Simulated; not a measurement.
# Zr2Fe4, r2SCAN: a self-consistent calculation at fixed positions

Program: an electronic-structure code (development build), plane waves with its own PAW datasets. The cell is strained, with displaced atoms. It was generated, and needn't be a real material.

## Input

Lengths are in Å, energies in eV and positions fractional. Keys for the starting density, mixing and convergence are left out.

```yaml
crystal:
  lattice:
    - [0.077948, 3.481479, 3.640573]
    - [3.699486, -0.042252, 3.760773]
    - [3.609664, 3.511857, 0.047571]
  atoms:
    - { symbol: Zr, position: [0.997101, 0.975793, 0.996992] }
    - { symbol: Zr, position: [0.283924, 0.226118, 0.181263] }
    - { symbol: Fe, position: [0.695071, 0.646864, 0.595674] }
    - { symbol: Fe, position: [0.092009, 0.614346, 0.652367] }
    - { symbol: Fe, position: [0.631963, 0.654908, 0.094464] }
    - { symbol: Fe, position: [0.67363, 0.129778, 0.596739] }
kpoints:
  mp_grid: { grid: [5, 4, 5], shift: [0.0, 0.0, 0.5] }
magnetization:
  spin_polarized: true
scf:
  occupations: { method: fermi_dirac, width: 0.0161 }
hamiltonian:
  pseudopotentials: { kind: paw }
  xc: r2scan
basis:
  ecutwfc: 500
```

## Result

- Free energy: -26332.9434 eV per cell, -4388.8239 eV per atom (its zero depends on the PAW datasets)
- Energy extrapolated to zero smearing: -26332.9411 eV per cell
- Valence electrons: 88
- k-points at the start of the run: 51
- Spin: collinear
- Total spin moment of the cell: about 7.1 μB

Electrons near each atom are the smooth valence density's integral over a sphere (radii in Å: Zr 1.40, Fe 1.40). The spheres may overlap, only waves up to 11 Å⁻¹ are summed, and the values aren't ionic charges. The spin moments are the program's own, from other spheres that don't overlap.

| Atom | Electrons | Spin moment, μB |
|---|---|---|
| Zr 1 | 10.08 | -0.58 |
| Zr 2 | 10.08 | -0.59 |
| Fe 3 | 16.02 | 2.33 |
| Fe 4 | 16.14 | 2.21 |
| Fe 5 | 15.89 | 2.48 |
| Fe 6 | 15.78 | 2.62 |

Long-wave Fourier components of the smooth valence density, as its integral over the cell times exp(-iG·r), in electrons:

| h k l | d, Å | Re | Im |
|---|---|---|---|
| 0 1 0 | 4.253 | -7.24 | 14.0 |
| 1 1 1 | 4.187 | -11.7 | -13.0 |
| 0 0 1 | 4.119 | -7.11 | 11.4 |
| 1 0 0 | 4.072 | -2.15 | 19.1 |
| 1 1 0 | 3.673 | -9.24 | 2.92 |
| 0 1 1 | 3.613 | -1.54 | -2.83 |
| 1 0 1 | 3.517 | -6.87 | -0.88 |
| 1 2 1 | 2.637 | 10.3 | 10.9 |
| 0 1 -1 | 2.566 | 9.53 | 4.44 |
| 1 -1 0 | 2.523 | 8.92 | -2.53 |
| 1 0 -1 | 2.519 | 6.28 | -14.9 |
| 1 1 2 | 2.517 | 8.12 | 4.35 |
| 2 1 1 | 2.515 | 11.8 | 0.70 |
| 1 2 0 | 2.245 | 25.8 | 4.43 |

This state isn't known to be the ground state.
